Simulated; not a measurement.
# Ta2F6Ag2, r2SCAN: a self-consistent calculation at fixed positions

Program: an electronic-structure code (development build), plane waves with its own PAW datasets. The cell is a known structure type with other elements put in, at an estimated volume. It was generated, and needn't be a real material.

## Input

Lengths are in Å, energies in eV and positions fractional. Keys for the starting density, mixing and convergence are left out.

```yaml
crystal:
  lattice:
    - [5.8114, 0.0, 0.0]
    - [-2.9057, 5.032825, 0.0]
    - [0.0, -3.355213, 4.806271]
  atoms:
    - { symbol: Ta, position: [0.0, 0.0, 0.0] }
    - { symbol: Ta, position: [0.5, 0.0, 0.5] }
    - { symbol: F, position: [0.8108, 0.5117, 0.753] }
    - { symbol: F, position: [0.2413, 0.0521, 0.753] }
    - { symbol: F, position: [0.7009, 0.9422, 0.753] }
    - { symbol: F, position: [0.7413, 0.9422, 0.253] }
    - { symbol: F, position: [0.2009, 0.5117, 0.253] }
    - { symbol: F, position: [0.3108, 0.0521, 0.253] }
    - { symbol: Ag, position: [0.2492, 0.4984, 0.7476] }
    - { symbol: Ag, position: [0.7492, 0.4984, 0.2476] }
kpoints:
  mp_grid: { grid: [4, 4, 4], shift: [0.0, 0.0, 0.5] }
magnetization:
  spin_polarized: false
scf:
  occupations: { method: fermi_dirac }
  lower_state_search: "off"
hamiltonian:
  pseudopotentials: { kind: paw }
  xc: r2scan
basis:
  ecutwfc: 500
```

## Result

- Free energy: -39952.7660 eV per cell, -3995.2766 eV per atom (its zero depends on the PAW datasets)
- Energy extrapolated to zero smearing: -39952.5919 eV per cell
- Valence electrons: 106
- k-points at the start of the run: 10
- Spin: not polarised

Electrons near each atom are the smooth valence density's integral over a sphere (radii in Å: Ta 1.40, F 0.96, Ag 1.40). The spheres may overlap, only waves up to 11 Å⁻¹ are summed, and the values aren't ionic charges.

| Atom | Electrons |
|---|---|
| Ta 1 | 11.29 |
| Ta 2 | 11.29 |
| F 3 | 6.77 |
| F 4 | 6.77 |
| F 5 | 6.77 |
| F 6 | 6.77 |
| F 7 | 6.77 |
| F 8 | 6.77 |
| Ag 9 | 17.92 |
| Ag 10 | 17.92 |

Long-wave Fourier components of the smooth valence density, as its integral over the cell times exp(-iG·r), in electrons:

| h k l | d, Å | Re | Im |
|---|---|---|---|
| 1 0 -1 | 4.127 | -2.30 | -0.99 |
| 1 -1 1 | 4.127 | -2.30 | 0.99 |
| 0 1 0 | 4.127 | -2.30 | 0.99 |
| 0 1 -2 | 2.931 | 28.2 | -2.05 |
| 1 0 1 | 2.931 | 28.2 | 2.05 |
| 1 -1 -1 | 2.931 | 28.2 | -2.05 |
| 1 1 -1 | 2.906 | 25.6 | 0.00 |
| 1 -2 1 | 2.906 | 25.6 | 0.00 |
| 2 -1 0 | 2.906 | 25.6 | 0.00 |
| 1 1 0 | 2.487 | -12.7 | 0.25 |
| 1 1 -2 | 2.487 | 12.7 | 0.25 |
| 1 -2 0 | 2.487 | 12.7 | 0.25 |
| 1 -2 2 | 2.487 | -12.7 | 0.25 |
| 2 -1 1 | 2.487 | 12.7 | -0.25 |

This state isn't known to be the ground state.
